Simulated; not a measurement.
# Cu2FeSnSe4, a composed functional: a self-consistent calculation at fixed positions

Program: an electronic-structure code (development build), plane waves with its own PAW datasets. The cell is a known structure type with other elements put in, at an estimated volume. It was generated, and needn't be a real material.

## Input

Lengths are in Å, energies in eV and positions fractional. Keys for the starting density, mixing and convergence are left out.

```yaml
crystal:
  lattice:
    - [0.0, 5.68484, 0.0]
    - [5.68484, 0.0, 0.0]
    - [2.84242, 2.84242, -5.594604]
  atoms:
    - { symbol: Cu, position: [0.75, 0.25, 0.5] }
    - { symbol: Cu, position: [0.25, 0.75, 0.5] }
    - { symbol: Fe, position: [0.0, 0.0, 0.0] }
    - { symbol: Sn, position: [0.5, 0.5, 0.0] }
    - { symbol: Se, position: [0.62593, 0.62593, 0.25976] }
    - { symbol: Se, position: [0.37407, 0.88569, 0.74024] }
    - { symbol: Se, position: [0.11431, 0.11431, 0.25976] }
    - { symbol: Se, position: [0.88569, 0.37407, 0.74024] }
kpoints:
  mp_grid: { grid: [4, 4, 3], shift: [0.5, 0.5, 0.0] }
magnetization:
  spin_polarized: false
scf:
  occupations: { method: cold, width: 0.046 }
  lower_state_search: "off"
hamiltonian:
  pseudopotentials: { kind: paw }
  xc: { exchange: { slater: 0.11, b88: 0.89 }, correlation: pbe }
basis:
  ecutwfc: 420
```

## Result

- Free energy: -45602.4694 eV per cell, -5700.3087 eV per atom (its zero depends on the PAW datasets)
- Energy extrapolated to zero smearing: -45602.4694 eV per cell
- Valence electrons: 132
- k-points at the start of the run: 16
- Spin: not polarised

Electrons near each atom are the smooth valence density's integral over a sphere (radii in Å: Cu 1.40, Fe 1.40, Sn 1.40, Se 1.40). The spheres may overlap, only waves up to 11 Å⁻¹ are summed, and the values aren't ionic charges.

| Atom | Electrons |
|---|---|
| Cu 1 | 18.56 |
| Cu 2 | 18.56 |
| Fe 3 | 15.48 |
| Sn 4 | 12.38 |
| Se 5 | 15.11 |
| Se 6 | 15.11 |
| Se 7 | 15.11 |
| Se 8 | 15.11 |

Long-wave Fourier components of the smooth valence density, as its integral over the cell times exp(-iG·r), in electrons:

| h k l | d, Å | Re | Im |
|---|---|---|---|
| 0 0 1 | 5.595 | -12.4 | 0.00 |
| 0 1 0 | 5.068 | 4.28 | 0.00 |
| 0 1 1 | 5.068 | 4.29 | 0.00 |
| 1 0 0 | 5.068 | 4.28 | 0.00 |
| 1 0 1 | 5.068 | 4.29 | 0.00 |
| 1 1 1 | 4.020 | -9.39 | 0.00 |
| 1 -1 0 | 4.020 | -9.39 | 0.00 |
| 1 1 0 | 3.264 | 50.8 | -45.6 |
| 1 1 2 | 3.264 | 50.8 | 45.6 |
| 1 -1 1 | 3.264 | 50.8 | -45.6 |
| 1 -1 -1 | 3.264 | 50.8 | 45.6 |
| 0 1 2 | 3.119 | 2.09 | 0.00 |
| 0 1 -1 | 3.119 | 2.09 | 0.00 |
| 1 0 2 | 3.119 | 2.09 | 0.00 |

This state isn't known to be the ground state.
